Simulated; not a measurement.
# Mn2In2BaCs2La2Zn2Te6, BLYP: a self-consistent calculation at fixed positions

Program: an electronic-structure code (development build), plane waves with its own PAW datasets. The cell is a stack of two films. It was generated, and needn't be a real material.

## Input

Lengths are in Å, energies in eV and positions fractional. Keys for the starting density, mixing and convergence are left out.

```yaml
crystal:
  lattice:
    - [8.872713, 0.13279, 0.01854]
    - [1.137714, -4.417672, 0.084688]
    - [0.0332, -0.292621, 15.209717]
  atoms:
    - { symbol: Mn, position: [0.984852, 0.95376, 0.173808] }
    - { symbol: Mn, position: [0.849653, 0.557436, 0.067848] }
    - { symbol: In, position: [0.691478, 0.123203, 0.093163] }
    - { symbol: In, position: [0.139074, 0.382806, 0.123457] }
    - { symbol: Ba, position: [0.410495, 0.709343, 0.113506] }
    - { symbol: Cs, position: [0.973563, 0.374822, 0.551722] }
    - { symbol: Cs, position: [0.968399, 0.879855, 0.921208] }
    - { symbol: La, position: [0.467263, 0.659715, 0.383027] }
    - { symbol: La, position: [0.432518, 0.656701, 0.760074] }
    - { symbol: Zn, position: [0.538159, 0.093368, 0.548236] }
    - { symbol: Zn, position: [0.378524, 0.221727, 0.92239] }
    - { symbol: Te, position: [0.326379, 0.726002, 0.572613] }
    - { symbol: Te, position: [0.58498, 0.569075, 0.911562] }
    - { symbol: Te, position: [0.72142, 0.00307, 0.419697] }
    - { symbol: Te, position: [0.19412, 0.275592, 0.782295] }
    - { symbol: Te, position: [0.197232, 0.263681, 0.338463] }
    - { symbol: Te, position: [0.693419, 0.038874, 0.698246] }
kpoints:
  mp_grid: { grid: [2, 4, 2], shift: [0.0, 0.0, 0.5] }
magnetization:
  spin_polarized: false
scf:
  occupations: { method: fermi_dirac }
  lower_state_search: "off"
hamiltonian:
  pseudopotentials: { kind: paw }
  xc: blyp
basis:
  ecutwfc: 420
```

## Result

- Free energy: -97569.8650 eV per cell, -5739.4038 eV per atom (its zero depends on the PAW datasets)
- Energy extrapolated to zero smearing: -97569.5969 eV per cell
- Valence electrons: 226
- k-points at the start of the run: 8
- Spin: not polarised

Electrons near each atom are the smooth valence density's integral over a sphere (radii in Å: Mn 1.40, In 1.40, Ba 1.40, Cs 1.40, La 1.40, Zn 1.40, Te 1.40). The spheres may overlap, only waves up to 11 Å⁻¹ are summed, and the values aren't ionic charges.

| Atom | Electrons |
|---|---|
| Mn 1 | 14.04 |
| Mn 2 | 14.25 |
| In 3 | 11.59 |
| In 4 | 11.59 |
| Ba 5 | 7.42 |
| Cs 6 | 6.70 |
| Cs 7 | 6.72 |
| La 8 | 8.16 |
| La 9 | 8.39 |
| Zn 10 | 11.23 |
| Zn 11 | 11.15 |
| Te 12 | 14.24 |
| Te 13 | 14.32 |
| Te 14 | 14.25 |
| Te 15 | 14.27 |
| Te 16 | 14.11 |
| Te 17 | 14.21 |

Long-wave Fourier components of the smooth valence density, as its integral over the cell times exp(-iG·r), in electrons:

| h k l | d, Å | Re | Im |
|---|---|---|---|
| 0 0 1 | 15.201 | 14.0 | 2.43 |
| 1 0 0 | 8.625 | -20.7 | -2.88 |
| 0 0 2 | 7.601 | 16.1 | -14.3 |
| 1 0 -1 | 7.518 | 12.7 | 38.0 |
| 1 0 1 | 7.486 | 21.6 | -22.5 |
| 1 0 -2 | 5.717 | -28.7 | 43.1 |
| 1 0 2 | 5.688 | -2.57 | 1.36 |
| 0 0 3 | 5.067 | -15.1 | -25.3 |
| 0 1 0 | 4.432 | 9.89 | -14.9 |
| 1 1 0 | 4.383 | -14.2 | 14.3 |
| 1 0 -3 | 4.379 | -33.3 | 21.6 |
| 1 0 3 | 4.359 | 11.5 | -2.85 |
| 2 0 0 | 4.313 | -10.3 | -8.88 |
| 0 1 1 | 4.299 | -24.6 | -5.88 |

This state isn't known to be the ground state.
